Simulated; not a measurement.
# Co2F4, HSE06: a self-consistent calculation at fixed positions

Program: an electronic-structure code (development build), plane waves with its own PAW datasets. The cell is a known structure type with other elements put in, at an estimated volume. It was generated, and needn't be a real material.

## Input

Lengths are in Å, energies in eV and positions fractional. Keys for the starting density, mixing and convergence are left out.

```yaml
crystal:
  lattice:
    - [4.638695, 0.0, 0.0]
    - [0.0, 4.638695, 0.0]
    - [0.0, 0.0, 3.076435]
  atoms:
    - { symbol: Co, position: [0.0, 0.0, 0.0], spin: 3.0 }
    - { symbol: Co, position: [0.5, 0.5, 0.5], spin: -3.0 }
    - { symbol: F, position: [0.3012, 0.3012, 0.0] }
    - { symbol: F, position: [0.1988, 0.8012, 0.5] }
    - { symbol: F, position: [0.6988, 0.6988, 0.0] }
    - { symbol: F, position: [0.8012, 0.1988, 0.5] }
kpoints:
  mp_grid: { grid: [4, 4, 6], shift: [0, 0, 0] }
magnetization:
  spin_polarized: true
scf:
  occupations: { method: fermi_dirac }
hamiltonian:
  pseudopotentials: { kind: paw }
  xc: hse06
basis:
  ecutwfc: 420
```

## Result

- Free energy: -13484.4436 eV per cell, -2247.4073 eV per atom (its zero depends on the PAW datasets)
- Energy extrapolated to zero smearing: -13484.4436 eV per cell
- Valence electrons: 62
- k-points at the start of the run: 28
- Spin: collinear
- Total spin moment of the cell: about 0.0 μB

Electrons near each atom are the smooth valence density's integral over a sphere (radii in Å: Co 1.39, F 0.96). The spheres may overlap, only waves up to 11 Å⁻¹ are summed, and the values aren't ionic charges. The spin moments are the program's own, from other spheres that don't overlap.

| Atom | Electrons | Spin moment, μB |
|---|---|---|
| Co 1 | 16.63 | 2.62 |
| Co 2 | 16.63 | -2.62 |
| F 3 | 6.80 | -0.02 |
| F 4 | 6.80 | 0.02 |
| F 5 | 6.80 | -0.02 |
| F 6 | 6.80 | 0.02 |

Long-wave Fourier components of the smooth valence density, as its integral over the cell times exp(-iG·r), in electrons:

| h k l | d, Å | Re | Im |
|---|---|---|---|
| 1 1 0 | 3.280 | 28.1 | 0.00 |
| 1 -1 0 | 3.280 | 28.1 | 0.00 |
| 0 1 1 | 2.564 | 16.5 | 0.00 |
| 0 1 -1 | 2.564 | 16.5 | 0.00 |
| 1 0 1 | 2.564 | 16.5 | 0.00 |
| 1 0 -1 | 2.564 | 16.5 | 0.00 |
| 0 2 0 | 2.319 | 6.78 | 0.00 |
| 2 0 0 | 2.319 | 6.78 | 0.00 |
| 1 1 1 | 2.244 | -16.2 | 0.00 |
| 1 1 -1 | 2.244 | -16.2 | 0.00 |
| 1 -1 1 | 2.244 | 16.2 | 0.00 |
| 1 -1 -1 | 2.244 | 16.2 | 0.00 |
| 1 2 0 | 2.075 | 9.51 | 0.00 |
| 1 -2 0 | 2.075 | -9.51 | 0.00 |

This state isn't known to be the ground state. A hybrid can settle in a wrong state on a partly filled d or f shell, so these values are doubtful.
